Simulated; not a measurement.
# Cr2O2Br2, r2SCAN +U: a self-consistent calculation at fixed positions

Program: an electronic-structure code (development build), plane waves with its own PAW datasets. The cell is strained, with displaced atoms. It was generated, and needn't be a real material.

## Input

Lengths are in Å, energies in eV and positions fractional. Keys for the starting density, mixing and convergence are left out.

```yaml
crystal:
  lattice:
    - [3.881774, -0.000916, -0.029508]
    - [-0.000766, 3.216286, -0.021566]
    - [-0.06386, -0.055783, 8.557333]
  atoms:
    - { symbol: Cr, position: [0.25885, 0.259218, 0.099862], spin: 3.0 }
    - { symbol: Cr, position: [0.753478, 0.755744, 0.89921], spin: 3.0 }
    - { symbol: O, position: [0.256812, 0.751706, 0.962761] }
    - { symbol: O, position: [0.769938, 0.267783, 0.030929] }
    - { symbol: Br, position: [0.239321, 0.757258, 0.324064] }
    - { symbol: Br, position: [0.763031, 0.259026, 0.682391] }
kpoints:
  mp_grid: { grid: [5, 6, 2], shift: [0.5, 0.5, 0.0] }
magnetization:
  spin_polarized: true
scf:
  occupations: { method: fermi_dirac }
  lower_state_search: "off"
hamiltonian:
  pseudopotentials: { kind: paw }
  xc: r2scan
  hubbard:
    projectors: all-electron-ortho-atomic
    sites: [{ species: Cr, l: d, u_eff: 2.69 }]
basis:
  ecutwfc: 500
```

## Result

- Free energy: -13490.5992 eV per cell, -2248.4332 eV per atom (its zero depends on the PAW datasets)
- Energy extrapolated to zero smearing: -13490.5992 eV per cell
- Valence electrons: 54
- k-points at the start of the run: 30
- Spin: collinear
- Total spin moment of the cell: about 6.0 μB

Electrons near each atom are the smooth valence density's integral over a sphere (radii in Å: Cr 1.40, O 0.95, Br 1.40). The spheres may overlap, only waves up to 11 Å⁻¹ are summed, and the values aren't ionic charges. The spin moments are the program's own, from other spheres that don't overlap.

| Atom | Electrons | Spin moment, μB |
|---|---|---|
| Cr 1 | 13.63 | 2.52 |
| Cr 2 | 13.78 | 2.47 |
| O 3 | 5.81 | -0.03 |
| O 4 | 5.83 | -0.03 |
| Br 5 | 6.17 | -0.04 |
| Br 6 | 6.21 | -0.03 |

Long-wave Fourier components of the smooth valence density, as its integral over the cell times exp(-iG·r), in electrons:

| h k l | d, Å | Re | Im |
|---|---|---|---|
| 0 0 1 | 8.556 | 27.0 | 0.40 |
| 0 0 2 | 4.278 | 10.4 | 0.67 |
| 1 0 0 | 3.881 | 0.68 | -0.02 |
| 1 0 -1 | 3.555 | 16.5 | -0.22 |
| 1 0 1 | 3.515 | -16.5 | 0.46 |
| 0 1 0 | 3.216 | -0.73 | 0.04 |
| 0 1 -1 | 3.024 | 6.93 | -0.49 |
| 0 1 1 | 2.997 | -8.16 | 0.22 |
| 1 0 -2 | 2.896 | 9.53 | -0.49 |
| 1 0 2 | 2.853 | -9.57 | 0.21 |
| 0 0 3 | 2.852 | 6.42 | 0.06 |
| 0 1 -2 | 2.587 | 22.0 | -1.18 |
| 0 1 2 | 2.554 | -22.6 | 1.01 |
| 1 -1 0 | 2.477 | 4.71 | 0.16 |

This state isn't known to be the ground state.
